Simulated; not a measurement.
# Mg2Bi2Cr, a composed functional: a self-consistent calculation at fixed positions

Program: an electronic-structure code (development build), plane waves with its own PAW datasets. The cell is a known structure type with other elements put in, at an estimated volume. It was generated, and needn't be a real material.

## Input

Lengths are in Å, energies in eV and positions fractional. Keys for the starting density, mixing and convergence are left out.

```yaml
crystal:
  lattice:
    - [2.262066, 3.918012, 0.0]
    - [-2.262066, 3.918012, 0.0]
    - [0.0, 0.0, 7.345735]
  atoms:
    - { symbol: Mg, position: [0.3333, 0.3334, 0.6299] }
    - { symbol: Mg, position: [0.6667, 0.6666, 0.3701] }
    - { symbol: Bi, position: [0.3333, 0.3334, 0.2422] }
    - { symbol: Bi, position: [0.6667, 0.6666, 0.7578] }
    - { symbol: Cr, position: [0.0, 0.0, 0.0] }
kpoints:
  mp_grid: { grid: [5, 5, 3], shift: [0.0, 0.0, 0.5] }
magnetization:
  spin_polarized: false
scf:
  occupations: { method: fermi_dirac }
  lower_state_search: "off"
hamiltonian:
  pseudopotentials: { kind: paw }
  xc: { exchange: r2scan, correlation: pbesol }
basis:
  ecutwfc: 500
```

## Result

- Free energy: -32091.5995 eV per cell, -6418.3199 eV per atom (its zero depends on the PAW datasets)
- Energy extrapolated to zero smearing: -32091.4535 eV per cell
- Valence electrons: 64
- k-points at the start of the run: 24
- Spin: not polarised

Electrons near each atom are the smooth valence density's integral over a sphere (radii in Å: Mg 1.40, Bi 1.40, Cr 1.40). The spheres may overlap, only waves up to 11 Å⁻¹ are summed, and the values aren't ionic charges.

| Atom | Electrons |
|---|---|
| Mg 1 | 8.97 |
| Mg 2 | 8.97 |
| Bi 3 | 13.09 |
| Bi 4 | 13.09 |
| Cr 5 | 12.68 |

Long-wave Fourier components of the smooth valence density, as its integral over the cell times exp(-iG·r), in electrons:

| h k l | d, Å | Re | Im |
|---|---|---|---|
| 0 0 1 | 7.346 | 1.64 | 0.00 |
| 0 1 0 | 3.918 | -7.21 | 0.00 |
| 1 1 0 | 3.918 | -7.19 | 0.00 |
| 1 0 0 | 3.918 | -7.19 | 0.00 |
| 0 0 2 | 3.673 | -9.71 | 0.00 |
| 0 1 1 | 3.457 | 8.44 | 0.00 |
| 0 1 -1 | 3.457 | 21.3 | 0.00 |
| 1 1 1 | 3.457 | 21.2 | 0.00 |
| 1 1 -1 | 3.457 | 8.43 | 0.00 |
| 1 0 1 | 3.457 | 8.43 | 0.00 |
| 1 0 -1 | 3.457 | 21.2 | 0.00 |
| 0 1 2 | 2.680 | 3.18 | 0.00 |
| 0 1 -2 | 2.680 | 28.5 | 0.00 |
| 1 0 2 | 2.680 | 3.16 | 0.00 |

This state isn't known to be the ground state.
